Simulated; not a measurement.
# Be2Si2, a composed functional: a self-consistent calculation at fixed positions

Program: an electronic-structure code (development build), plane waves with its own PAW datasets. The cell is a known structure type with other elements put in, then strained and with its atoms displaced. It was generated, and needn't be a real material.

## Input

Lengths are in Å, energies in eV and positions fractional. Keys for the starting density, mixing and convergence are left out.

```yaml
crystal:
  lattice:
    - [1.628347, 2.848951, -0.046245]
    - [-1.662495, 2.868667, 0.024105]
    - [-0.114714, -0.020843, 5.560162]
  atoms:
    - { symbol: Be, position: [0.318481, 0.338961, 0.998353] }
    - { symbol: Be, position: [0.65747, 0.675165, 0.496616] }
    - { symbol: Si, position: [0.315001, 0.356632, 0.379108] }
    - { symbol: Si, position: [0.686315, 0.675499, 0.896091] }
kpoints:
  mp_grid: { grid: [6, 6, 3], shift: [0.0, 0.0, 0.5] }
magnetization:
  spin_polarized: false
scf:
  occupations: { method: fermi_dirac, width: 0.011 }
  lower_state_search: "off"
hamiltonian:
  pseudopotentials: { kind: paw }
  xc: { exchange: rpbe, correlation: pbe }
basis:
  ecutwfc: 420
```

## Result

- Free energy: -1459.9080 eV per cell, -364.9770 eV per atom (its zero depends on the PAW datasets)
- Energy extrapolated to zero smearing: -1459.9076 eV per cell
- Valence electrons: 12
- k-points at the start of the run: 56
- Spin: not polarised

Electrons near each atom are the smooth valence density's integral over a sphere (radii in Å: Be 1.31, Si 1.40). The spheres may overlap, only waves up to 11 Å⁻¹ are summed, and the values aren't ionic charges.

| Atom | Electrons |
|---|---|
| Be 1 | 2.80 |
| Be 2 | 2.61 |
| Si 3 | 3.60 |
| Si 4 | 3.61 |

Long-wave Fourier components of the smooth valence density, as its integral over the cell times exp(-iG·r), in electrons:

| h k l | d, Å | Re | Im |
|---|---|---|---|
| 0 0 1 | 5.556 | 0.21 | -0.24 |
| 0 1 0 | 2.866 | -1.54 | 0.09 |
| 1 1 0 | 2.859 | -1.62 | 0.11 |
| 1 0 0 | 2.836 | -1.14 | -0.08 |
| 0 0 2 | 2.778 | 1.41 | 1.72 |
| 0 1 1 | 2.582 | -0.59 | 0.17 |
| 1 0 -1 | 2.568 | 0.72 | 0.08 |
| 1 1 -1 | 2.550 | -0.75 | -0.01 |
| 1 1 1 | 2.534 | 0.37 | -0.09 |
| 0 1 -1 | 2.514 | 0.54 | -0.05 |
| 1 0 1 | 2.486 | -0.47 | 0.13 |
| 0 1 2 | 2.028 | -0.14 | -0.09 |
| 1 0 -2 | 2.026 | -0.03 | 0.08 |
| 1 1 -2 | 2.000 | -0.17 | 0.12 |

This state isn't known to be the ground state.
